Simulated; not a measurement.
# PdGe3, HSE06: a self-consistent calculation at fixed positions

Program: an electronic-structure code (development build), plane waves with its own PAW datasets. The cell is a known structure type with other elements put in, then strained and with its atoms displaced. It was generated, and needn't be a real material.

## Input

Lengths are in Å, energies in eV and positions fractional. Keys for the starting density, mixing and convergence are left out.

```yaml
crystal:
  lattice:
    - [3.55996, 0.013062, 0.00456]
    - [0.013062, 3.552089, 0.010272]
    - [0.00456, 0.010272, 3.548162]
  atoms:
    - { symbol: Pd, position: [0.022619, 0.016972, 0.912055], spin: 1.0 }
    - { symbol: Ge, position: [0.981408, 0.479957, 0.485683] }
    - { symbol: Ge, position: [0.525236, 0.074603, 0.509842] }
    - { symbol: Ge, position: [0.50612, 0.490112, 0.939574] }
kpoints:
  mp_grid: { grid: [3, 3, 3], shift: [0, 0, 0] }
magnetization:
  spin_polarized: true
scf:
  occupations: { method: fermi_dirac }
hamiltonian:
  pseudopotentials: { kind: paw }
  xc: hse06
basis:
  ecutwfc: 420
```

## Result

The hybrid ran on the mesh above. Its free energy and density were then corrected to a 5×5×5 mesh, by adding the change that a PBE run showed between the two meshes.

- Free energy: -19854.0588 eV per cell, -4963.5147 eV per atom (its zero depends on the PAW datasets)
- Valence electrons: 60
- k-points at the start of the run: 14
- Spin: collinear, with every site's spin moment under 0.01 μB

Electrons near each atom are the smooth valence density's integral over a sphere (radii in Å: Pd 1.40, Ge 1.40). The spheres may overlap, only waves up to 11 Å⁻¹ are summed, and the values aren't ionic charges.

| Atom | Electrons |
|---|---|
| Pd 1 | 18.43 |
| Ge 2 | 14.26 |
| Ge 3 | 14.46 |
| Ge 4 | 14.20 |

Long-wave Fourier components of the smooth valence density, as its integral over the cell times exp(-iG·r), in electrons:

| h k l | d, Å | Re | Im |
|---|---|---|---|
| 1 0 0 | 3.560 | 2.44 | 1.45 |
| 0 1 0 | 3.552 | 1.42 | -8.15 |
| 0 0 1 | 3.548 | -0.15 | 10.5 |
| 1 1 0 | 2.524 | 2.92 | 0.75 |
| 0 1 1 | 2.518 | 2.16 | 6.88 |
| 1 0 1 | 2.516 | 0.92 | -2.59 |
| 1 0 -1 | 2.510 | -0.33 | -3.95 |
| 1 -1 0 | 2.505 | 1.63 | -3.79 |
| 0 1 -1 | 2.503 | 0.28 | 0.34 |
| 1 1 1 | 2.062 | 27.1 | 2.98 |
| 1 1 -1 | 2.051 | 26.0 | -11.1 |
| 1 -1 -1 | 2.049 | 27.3 | -5.79 |
| 1 -1 1 | 2.044 | 28.4 | 8.37 |
| 2 0 0 | 1.780 | 25.1 | -2.77 |

This state isn't known to be the ground state.
